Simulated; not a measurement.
# Na2Yb2S4, PBE: a self-consistent calculation at fixed positions

Program: an electronic-structure code (development build), plane waves with its own PAW datasets. The cell is a known structure type with other elements put in, at an estimated volume. It was generated, and needn't be a real material.

## Input

Lengths are in Å, energies in eV and positions fractional. Keys for the starting density, mixing and convergence are left out.

```yaml
crystal:
  lattice:
    - [1.96549352, 1.13477635, 6.50316102]
    - [-1.96549452, 3.40434004, 0.0]
    - [5.89648256, -1.13477635, -6.50316102]
  atoms:
    - { symbol: Na, position: [0.0, 0.0, 0.0] }
    - { symbol: Na, position: [0.5, 0.0, 0.5] }
    - { symbol: Yb, position: [0.0, 0.5, 0.5] }
    - { symbol: Yb, position: [0.5, 0.5, 0.0] }
    - { symbol: S, position: [0.48944, 0.75528, 0.75528] }
    - { symbol: S, position: [0.98944, 0.75528, 0.25528] }
    - { symbol: S, position: [0.01056, 0.24472, 0.74472] }
    - { symbol: S, position: [0.51056, 0.24472, 0.24472] }
kpoints:
  mp_grid: { grid: [3, 5, 3], shift: [0.0, 0.5, 0.0] }
magnetization:
  spin_polarized: true
scf:
  occupations: { method: fermi_dirac, width: 0.0396 }
hamiltonian:
  pseudopotentials: { kind: paw }
  xc: pbe
basis:
  ecutwfc: 420
```

## Result

- Free energy: -34183.6549 eV per cell, -4272.9569 eV per atom (its zero depends on the PAW datasets)
- Energy extrapolated to zero smearing: -34183.6254 eV per cell
- Valence electrons: 90
- k-points at the start of the run: 23
- Spin: collinear
- Total spin moment of the cell: about 1.4 μB

Electrons near each atom are the smooth valence density's integral over a sphere (radii in Å: Na 1.40, Yb 1.40, S 1.32). The spheres may overlap, only waves up to 11 Å⁻¹ are summed, and the values aren't ionic charges. The spin moments are the program's own, from other spheres that don't overlap.

| Atom | Electrons | Spin moment, μB |
|---|---|---|
| Na 1 | 8.30 | 0.00 |
| Na 2 | 8.30 | 0.00 |
| Yb 3 | 22.00 | 0.51 |
| Yb 4 | 22.00 | 0.51 |
| S 5 | 5.37 | 0.08 |
| S 6 | 5.37 | 0.08 |
| S 7 | 5.37 | 0.08 |
| S 8 | 5.37 | 0.08 |

Long-wave Fourier components of the smooth valence density, as the integral over the cell of the density times exp(-iG·r), in electrons:

| h k l | d, Å | Re | Im |
|---|---|---|---|
| 1 0 -1 | 6.503 | -28.9 | 0.00 |
| 0 1 0 | 3.354 | -20.4 | 0.00 |
| 0 1 -2 | 3.354 | -20.4 | 0.00 |
| 1 0 1 | 3.354 | -20.4 | 0.00 |
| 2 0 -2 | 3.252 | 36.0 | 0.00 |
| 1 1 -1 | 3.214 | 35.7 | 0.00 |
| 1 -1 1 | 3.214 | 35.7 | 0.00 |
| 0 0 2 | 3.214 | 35.7 | 0.00 |
| 1 -1 -1 | 2.792 | 53.5 | 0.00 |
| 1 1 -3 | 2.792 | 53.5 | 0.00 |
| 2 0 0 | 2.792 | 53.5 | 0.00 |
| 2 -1 0 | 2.565 | -15.8 | 0.00 |
| 2 1 -2 | 2.565 | -15.8 | 0.00 |
| 1 0 -3 | 2.565 | -15.8 | 0.00 |

This state isn't known to be the ground state.
